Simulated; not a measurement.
# AgCd, PBE0: a self-consistent calculation at fixed positions

Program: an electronic-structure code (development build), plane waves with its own PAW datasets. The cell is strained, with displaced atoms. It was generated, and needn't be a real material.

## Input

Lengths are in Å, energies in eV and positions fractional. Keys for the starting density, mixing and convergence are left out.

```yaml
crystal:
  lattice:
    - [3.396969, 0.044801, 0.181847]
    - [0.044801, 3.371966, 0.058739]
    - [0.181847, 0.058739, 3.339838]
  atoms:
    - { symbol: Ag, position: [0.060139, 0.04955, 0.91752] }
    - { symbol: Cd, position: [0.543889, 0.530377, 0.514974] }
kpoints:
  mp_grid: { grid: [3, 3, 3], shift: [0, 0, 0] }
magnetization:
  spin_polarized: false
scf:
  occupations: { method: fermi_dirac, width: 0.0434 }
hamiltonian:
  pseudopotentials: { kind: paw }
  xc: pbe0
basis:
  ecutwfc: 420
```

## Result

The hybrid ran on the mesh above. Its free energy and density were then corrected to a 5×5×5 mesh, by adding the change that a PBE run showed between the two meshes.

- Free energy: -15850.5502 eV per cell, -7925.2751 eV per atom (its zero depends on the PAW datasets)
- Valence electrons: 39
- k-points at the start of the run: 14
- Spin: not polarised

Electrons near each atom are the smooth valence density's integral over a sphere (radii in Å: Ag 1.40, Cd 1.40). The spheres may overlap, only waves up to 11 Å⁻¹ are summed, and the values aren't ionic charges.

| Atom | Electrons |
|---|---|
| Ag 1 | 18.14 |
| Cd 2 | 18.81 |

Long-wave Fourier components of the smooth valence density, as its integral over the cell times exp(-iG·r), in electrons:

| h k l | d, Å | Re | Im |
|---|---|---|---|
| 1 0 0 | 3.381 | -1.22 | -1.12 |
| 0 1 0 | 3.370 | -1.19 | -1.45 |
| 0 0 1 | 3.324 | -2.52 | 8.10 |
| 1 0 1 | 2.508 | 21.7 | -2.71 |
| 1 1 0 | 2.416 | 18.2 | -11.7 |
| 0 1 1 | 2.406 | 21.0 | -1.03 |
| 1 -1 0 | 2.359 | 21.2 | -1.62 |
| 0 1 -1 | 2.328 | 17.7 | -8.48 |
| 1 0 -1 | 2.253 | 16.4 | -9.48 |
| 1 1 1 | 2.054 | 0.46 | 3.61 |
| 1 -1 1 | 1.972 | -1.56 | 5.22 |
| 1 -1 -1 | 1.879 | -2.16 | -4.31 |
| 1 1 -1 | 1.867 | -5.20 | -4.02 |
| 2 0 0 | 1.691 | 10.9 | -8.24 |

This state isn't known to be the ground state.
